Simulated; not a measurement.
# TiAg, r2SCAN: a self-consistent calculation at fixed positions

Program: an electronic-structure code (development build), plane waves with its own PAW datasets. The cell is a known structure type with other elements put in, then strained and with its atoms displaced. It was generated, and needn't be a real material.

## Input

Lengths are in Å, energies in eV and positions fractional. Keys for the starting density, mixing and convergence are left out.

```yaml
crystal:
  lattice:
    - [3.119067, -0.063492, -0.086195]
    - [-0.063492, 3.232119, -0.00051]
    - [-0.086195, -0.00051, 3.155678]
  atoms:
    - { symbol: Ti, position: [0.560619, 0.46103, 0.450194] }
    - { symbol: Ag, position: [0.892863, 0.025773, 0.956009] }
kpoints:
  mp_grid: { grid: [6, 6, 6], shift: [0.5, 0.0, 0.5] }
magnetization:
  spin_polarized: false
scf:
  occupations: { method: gaussian, width: 0.0368 }
  lower_state_search: "off"
hamiltonian:
  pseudopotentials: { kind: paw }
  xc: r2scan
basis:
  ecutwfc: 500
```

## Result

- Free energy: -10106.9407 eV per cell, -5053.4703 eV per atom (its zero depends on the PAW datasets)
- Energy extrapolated to zero smearing: -10106.9396 eV per cell
- Valence electrons: 31
- k-points at the start of the run: 108
- Spin: not polarised

Electrons near each atom are the smooth valence density's integral over a sphere (radii in Å: Ti 1.40, Ag 1.40). The spheres may overlap, only waves up to 11 Å⁻¹ are summed, and the values aren't ionic charges.

| Atom | Electrons |
|---|---|
| Ti 1 | 11.12 |
| Ag 2 | 18.56 |

Long-wave Fourier components of the smooth valence density, as its integral over the cell times exp(-iG·r), in electrons:

| h k l | d, Å | Re | Im |
|---|---|---|---|
| 0 1 0 | 3.230 | 5.62 | -4.03 |
| 0 0 1 | 3.152 | 5.37 | 1.24 |
| 1 0 0 | 3.114 | 3.19 | 10.9 |
| 1 -1 0 | 2.288 | 11.1 | 4.00 |
| 1 0 -1 | 2.279 | 13.3 | 0.21 |
| 0 1 -1 | 2.258 | 14.3 | -4.48 |
| 0 1 1 | 2.254 | 14.3 | 4.05 |
| 1 1 0 | 2.198 | 13.5 | 3.85 |
| 1 0 1 | 2.157 | 10.5 | 7.07 |
| 1 -1 -1 | 1.887 | 3.75 | 7.65 |
| 1 1 -1 | 1.838 | 3.20 | 3.55 |
| 1 -1 1 | 1.818 | -0.90 | 7.71 |
| 1 1 1 | 1.770 | 0.82 | 4.14 |
| 0 2 0 | 1.615 | 8.62 | -0.22 |

This state isn't known to be the ground state.
